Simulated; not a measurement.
# Br8Pa2, PBE: a self-consistent calculation at fixed positions

Program: an electronic-structure code (development build), plane waves with its own PAW datasets. The cell is strained, with displaced atoms. It was generated, and needn't be a real material.

## Input

Lengths are in Å, energies in eV and positions fractional. Keys for the starting density, mixing and convergence are left out.

```yaml
crystal:
  lattice:
    - [-4.637598, 4.510005, 4.085813]
    - [4.469545, -4.414085, 3.793079]
    - [4.505736, 4.282223, -3.979442]
  atoms:
    - { symbol: Br, position: [0.358048, 0.825815, 0.564499] }
    - { symbol: Br, position: [0.809254, 0.752976, 0.434617] }
    - { symbol: Br, position: [0.727573, 0.798951, 0.945863] }
    - { symbol: Br, position: [0.801256, 0.364018, 0.055217] }
    - { symbol: Br, position: [0.656911, 0.232595, 0.438996] }
    - { symbol: Br, position: [0.196892, 0.631402, 0.939578] }
    - { symbol: Br, position: [0.25465, 0.186755, 0.048] }
    - { symbol: Br, position: [0.206176, 0.272228, 0.551351] }
    - { symbol: Pa, position: [0.120875, 0.854082, 0.248911] }
    - { symbol: Pa, position: [0.866862, 0.124846, 0.767175] }
kpoints:
  mp_grid: { grid: [3, 3, 3], shift: [0.0, 0.0, 0.5] }
magnetization:
  spin_polarized: false
scf:
  occupations: { method: fermi_dirac }
  lower_state_search: "off"
hamiltonian:
  pseudopotentials: { kind: paw }
  xc: pbe
basis:
  ecutwfc: 420
```

## Result

- Free energy: -49574.7267 eV per cell, -4957.4727 eV per atom (its zero depends on the PAW datasets)
- Energy extrapolated to zero smearing: -49574.4290 eV per cell
- Valence electrons: 82
- k-points at the start of the run: 14
- Spin: not polarised

Electrons near each atom are the smooth valence density's integral over a sphere (radii in Å: Br 1.40, Pa 1.40). The spheres may overlap, only waves up to 11 Å⁻¹ are summed, and the values aren't ionic charges.

| Atom | Electrons |
|---|---|
| Br 1 | 6.21 |
| Br 2 | 6.11 |
| Br 3 | 6.11 |
| Br 4 | 6.19 |
| Br 5 | 6.07 |
| Br 6 | 6.13 |
| Br 7 | 6.12 |
| Br 8 | 6.07 |
| Pa 9 | 9.67 |
| Pa 10 | 9.63 |

Long-wave Fourier components of the smooth valence density, as its integral over the cell times exp(-iG·r), in electrons:

| h k l | d, Å | Re | Im |
|---|---|---|---|
| 1 -1 0 | 6.369 | -1.68 | -0.92 |
| 0 0 1 | 6.187 | 1.33 | -0.05 |
| 1 0 -1 | 6.041 | 12.2 | 1.91 |
| 1 0 0 | 5.933 | 12.9 | 0.61 |
| 0 1 0 | 5.798 | 11.3 | 0.26 |
| 0 1 -1 | 5.797 | -12.6 | -0.99 |
| 1 -1 -1 | 4.483 | 20.2 | 1.94 |
| 1 -1 1 | 4.394 | -20.0 | 1.62 |
| 1 1 -1 | 3.936 | -0.86 | -0.12 |
| 2 -1 -1 | 3.668 | -1.86 | 0.36 |
| 2 -1 0 | 3.618 | -1.56 | 0.09 |
| 1 0 -2 | 3.566 | 1.36 | -1.89 |
| 1 -2 0 | 3.527 | -0.53 | 0.35 |
| 1 -2 1 | 3.504 | 1.77 | 0.22 |

This state isn't known to be the ground state.
